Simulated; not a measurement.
# Ir4Cm2, r2SCAN +U: a self-consistent calculation at fixed positions

Program: an electronic-structure code (development build), plane waves with its own PAW datasets. The cell matches entry 1524325 of the Crystallography Open Database, at 0.972 times its volume per atom.

## Input

Lengths are in Å, energies in eV and positions fractional. Keys for the starting density, mixing and convergence are left out.

```yaml
crystal:
  lattice:
    - [0.0, 3.744923, 3.744923]
    - [3.744923, 0.0, 3.744923]
    - [3.744923, 3.744923, 0.0]
  atoms:
    - { symbol: Ir, position: [0.625, 0.625, 0.625] }
    - { symbol: Ir, position: [0.125, 0.625, 0.625] }
    - { symbol: Ir, position: [0.625, 0.625, 0.125] }
    - { symbol: Ir, position: [0.625, 0.125, 0.625] }
    - { symbol: Cm, position: [0.0, 0.0, 0.0] }
    - { symbol: Cm, position: [0.25, 0.25, 0.25] }
kpoints:
  mp_grid: { grid: [4, 4, 4], shift: [0.0, 0.0, 0.0] }
magnetization:
  spin_polarized: false
scf:
  occupations: { method: fermi_dirac }
hamiltonian:
  pseudopotentials: { kind: paw }
  xc: r2scan
  hubbard:
    projectors: all-electron-ortho-atomic
    sites:
      - { species: Cm, l: f, u_eff: 5.98 }
      - { species: Ir, l: d, u_eff: 1.75 }
basis:
  ecutwfc: 500
```

## Result

- Free energy: -80178.0164 eV per cell, -13363.0027 eV per atom (its zero depends on the PAW datasets)
- Energy extrapolated to zero smearing: -80177.9273 eV per cell
- Valence electrons: 104
- k-points at the start of the run: 36 (the crystal's symmetry wasn't imposed)
- Spin: not polarised

Electrons near each atom are the smooth valence density's integral over a sphere (radii in Å: Ir 1.40, Cm 1.40). The spheres may overlap, only waves up to 11 Å⁻¹ are summed, and the values aren't ionic charges.

| Atom | Electrons |
|---|---|
| Ir 1 | 16.28 |
| Ir 2 | 16.28 |
| Ir 3 | 16.28 |
| Ir 4 | 16.28 |
| Cm 5 | 15.73 |
| Cm 6 | 15.73 |

Eigenvalues of the Hubbard occupation matrices (for one spin):

- Ir 1 5d: 0.72 0.72 0.82 0.86 0.86
- Ir 2 5d: 0.72 0.72 0.82 0.86 0.86
- Ir 3 5d: 0.72 0.72 0.82 0.86 0.86
- Ir 4 5d: 0.72 0.72 0.82 0.86 0.86
- Cm 5 5f: 0.01 0.01 0.01 0.95 0.95 0.95 0.98
- Cm 6 5f: 0.01 0.01 0.01 0.95 0.95 0.95 0.98

Long-wave Fourier components of the smooth valence density, as its integral over the cell times exp(-iG·r), in electrons:

| h k l | d, Å | Re | Im |
|---|---|---|---|
| 0 0 1 | 4.324 | -5.42 | 5.42 |
| 0 1 0 | 4.324 | -5.42 | 5.42 |
| 1 0 0 | 4.324 | -5.42 | 5.42 |
| 1 1 1 | 4.324 | -5.42 | -5.42 |
| 0 1 -1 | 2.648 | 16.8 | 0.00 |
| 1 0 -1 | 2.648 | 16.8 | 0.00 |
| 1 1 2 | 2.648 | 16.8 | 0.00 |
| 1 2 1 | 2.648 | 16.8 | 0.00 |
| 1 -1 0 | 2.648 | 16.8 | 0.00 |
| 2 1 1 | 2.648 | 16.8 | 0.00 |
| 0 1 2 | 2.258 | 16.8 | 16.8 |
| 0 2 1 | 2.258 | 16.8 | 16.8 |
| 1 0 2 | 2.258 | 16.8 | 16.8 |
| 1 1 -1 | 2.258 | 16.8 | -16.8 |

This state isn't known to be the ground state.
